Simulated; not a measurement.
# I6Cu4Cs2, a composed functional: a self-consistent calculation at fixed positions

Program: an electronic-structure code (development build), plane waves with its own PAW datasets. The cell is strained, with displaced atoms. It was generated, and needn't be a real material.

## Input

Lengths are in Å, energies in eV and positions fractional. Keys for the starting density, mixing and convergence are left out.

```yaml
crystal:
  lattice:
    - [5.229059, 6.562407, -0.140691]
    - [5.225125, -6.559264, 0.112205]
    - [0.016465, 0.116801, -6.011463]
  atoms:
    - { symbol: I, position: [0.595397, 0.835755, 0.798883] }
    - { symbol: I, position: [0.380024, 0.179342, 0.290158] }
    - { symbol: I, position: [0.82067, 0.598438, 0.251642] }
    - { symbol: I, position: [0.186197, 0.385249, 0.759179] }
    - { symbol: I, position: [0.158911, 0.881666, 0.795435] }
    - { symbol: I, position: [0.864401, 0.129192, 0.246988] }
    - { symbol: Cu, position: [0.905275, 0.849583, 0.931537] }
    - { symbol: Cu, position: [0.145891, 0.149997, 0.533485] }
    - { symbol: Cu, position: [0.154315, 0.170252, 0.014646] }
    - { symbol: Cu, position: [0.849107, 0.854986, 0.475069] }
    - { symbol: Cs, position: [0.682285, 0.303459, 0.698829] }
    - { symbol: Cs, position: [0.361808, 0.691331, 0.234377] }
kpoints:
  mp_grid: { grid: [3, 3, 3], shift: [0.0, 0.5, 0.5] }
magnetization:
  spin_polarized: false
scf:
  occupations: { method: fermi_dirac }
  lower_state_search: "off"
hamiltonian:
  pseudopotentials: { kind: paw }
  xc:
    exchange: { pbe: { weight: 1.0, kappa: 1.019, mu: 0.1281 } }
    correlation: lyp
basis:
  ecutwfc: 420
```

## Result

- Free energy: -82049.5060 eV per cell, -6837.4588 eV per atom (its zero depends on the PAW datasets)
- Energy extrapolated to zero smearing: -82049.5060 eV per cell
- Valence electrons: 196
- k-points at the start of the run: 14
- Spin: not polarised

Electrons near each atom are the smooth valence density's integral over a sphere (radii in Å: I 1.40, Cu 1.40, Cs 1.40). The spheres may overlap, only waves up to 11 Å⁻¹ are summed, and the values aren't ionic charges.

| Atom | Electrons |
|---|---|
| I 1 | 15.14 |
| I 2 | 15.24 |
| I 3 | 15.14 |
| I 4 | 15.27 |
| I 5 | 15.26 |
| I 6 | 15.13 |
| Cu 7 | 18.64 |
| Cu 8 | 18.73 |
| Cu 9 | 18.65 |
| Cu 10 | 18.36 |
| Cs 11 | 6.69 |
| Cs 12 | 6.70 |

Long-wave Fourier components of the smooth valence density, as its integral over the cell times exp(-iG·r), in electrons:

| h k l | d, Å | Re | Im |
|---|---|---|---|
| 1 0 0 | 8.176 | 46.4 | -6.89 |
| 0 1 0 | 8.173 | 48.6 | -4.37 |
| 1 -1 0 | 6.557 | 70.7 | -1.60 |
| 0 0 1 | 6.008 | 3.36 | 5.48 |
| 1 1 0 | 5.227 | -28.8 | -4.07 |
| 1 0 1 | 4.908 | 24.8 | -3.58 |
| 0 1 -1 | 4.887 | 17.6 | 2.28 |
| 0 1 1 | 4.796 | -16.1 | 14.7 |
| 1 0 -1 | 4.777 | -15.9 | -10.5 |
| 1 -1 1 | 4.518 | -16.5 | 4.23 |
| 1 -1 -1 | 4.347 | 11.8 | -1.07 |
| 2 0 0 | 4.088 | -31.2 | 3.27 |
| 0 2 0 | 4.086 | -38.0 | 3.62 |
| 2 -1 0 | 4.034 | 38.5 | -14.0 |

This state isn't known to be the ground state.
